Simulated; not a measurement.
# Pt4Cu4Al4S8, PBE: a self-consistent calculation at fixed positions

Program: an electronic-structure code (development build), plane waves with its own PAW datasets. The cell is a slab in vacuum. It was generated, and needn't be a real material.

## Input

Lengths are in Å, energies in eV and positions fractional. Keys for the starting density, mixing and convergence are left out.

```yaml
crystal:
  lattice:
    - [5.631497, 0.0, 0.0]
    - [0.111241, -9.760239, 0.0]
    - [0.0, 0.0, 22.69619531]
  atoms:
    - { symbol: Pt, position: [0.740783, 0.709518, 0.4004536] }
    - { symbol: Pt, position: [0.743525, 0.946107, 0.53252363] }
    - { symbol: Pt, position: [0.270162, 0.392924, 0.39029399] }
    - { symbol: Pt, position: [0.227109, 0.644242, 0.52186707] }
    - { symbol: Cu, position: [0.775899, 0.107428, 0.37451211] }
    - { symbol: Cu, position: [0.739568, 0.331511, 0.50157163] }
    - { symbol: Cu, position: [0.223225, 0.993748, 0.42159206] }
    - { symbol: Cu, position: [0.230231, 0.232863, 0.54689995] }
    - { symbol: Al, position: [0.137876, 0.637926, 0.41897117] }
    - { symbol: Al, position: [0.10636, 0.876565, 0.54436763] }
    - { symbol: Al, position: [0.578743, 0.944297, 0.62548789] }
    - { symbol: Al, position: [0.581258, 0.698096, 0.51374693] }
    - { symbol: S, position: [0.324229, 0.384188, 0.49818072] }
    - { symbol: S, position: [0.289343, 0.653094, 0.62328605] }
    - { symbol: S, position: [0.861025, 0.960244, 0.43335651] }
    - { symbol: S, position: [0.810904, 0.187366, 0.55678648] }
    - { symbol: S, position: [0.320251, 0.788436, 0.38255271] }
    - { symbol: S, position: [0.350965, 0.006598, 0.50370458] }
    - { symbol: S, position: [0.821982, 0.322213, 0.41679804] }
    - { symbol: S, position: [0.810933, 0.546879, 0.55140039] }
kpoints:
  mp_grid: { grid: [3, 2, 1], shift: [0.0, 0.5, 0.0] }
magnetization:
  spin_polarized: false
scf:
  occupations: { method: gaussian, width: 0.0148 }
  lower_state_search: "off"
hamiltonian:
  pseudopotentials: { kind: paw }
  xc: pbe
efield:
  axis: 3
  dipole_correction: true
basis:
  ecutwfc: 420
```

## Result

- Free energy: -85951.8883 eV per cell, -4297.5944 eV per atom (its zero depends on the PAW datasets)
- Energy extrapolated to zero smearing: -85951.8883 eV per cell
- Valence electrons: 208
- k-points at the start of the run: 3
- Spin: not polarised

Electrons near each atom are the smooth valence density's integral over a sphere (radii in Å: Pt 1.40, Cu 1.40, Al 1.40, S 1.32). The spheres may overlap, only waves up to 11 Å⁻¹ are summed, and the values aren't ionic charges.

| Atom | Electrons |
|---|---|
| Pt 1 | 16.86 |
| Pt 2 | 17.50 |
| Pt 3 | 16.70 |
| Pt 4 | 17.41 |
| Cu 5 | 18.58 |
| Cu 6 | 19.46 |
| Cu 7 | 19.13 |
| Cu 8 | 18.80 |
| Al 9 | 2.85 |
| Al 10 | 2.87 |
| Al 11 | 1.87 |
| Al 12 | 2.97 |
| S 13 | 5.62 |
| S 14 | 5.12 |
| S 15 | 5.74 |
| S 16 | 5.66 |
| S 17 | 5.52 |
| S 18 | 5.84 |
| S 19 | 5.41 |
| S 20 | 5.34 |

Long-wave Fourier components of the smooth valence density, as its integral over the cell times exp(-iG·r), in electrons:

| h k l | d, Å | Re | Im |
|---|---|---|---|
| 0 0 1 | 22.696 | -183 | -31.8 |
| 0 0 2 | 11.348 | 119 | 44.8 |
| 0 1 0 | 9.760 | 14.4 | -14.0 |
| 0 1 1 | 8.966 | -14.5 | 5.95 |
| 0 1 -1 | 8.966 | -8.70 | 21.3 |
| 0 0 3 | 7.565 | -47.3 | -30.2 |
| 0 1 2 | 7.400 | 6.08 | -0.71 |
| 0 1 -2 | 7.400 | 2.86 | -24.0 |
| 0 1 3 | 5.979 | 8.63 | 0.24 |
| 0 1 -3 | 5.979 | -0.83 | 20.9 |
| 0 0 4 | 5.674 | -3.96 | -5.76 |
| 1 0 0 | 5.631 | 5.63 | -0.53 |
| 1 0 1 | 5.465 | 1.77 | -1.40 |
| 1 0 -1 | 5.465 | -12.3 | 4.13 |

This state isn't known to be the ground state.
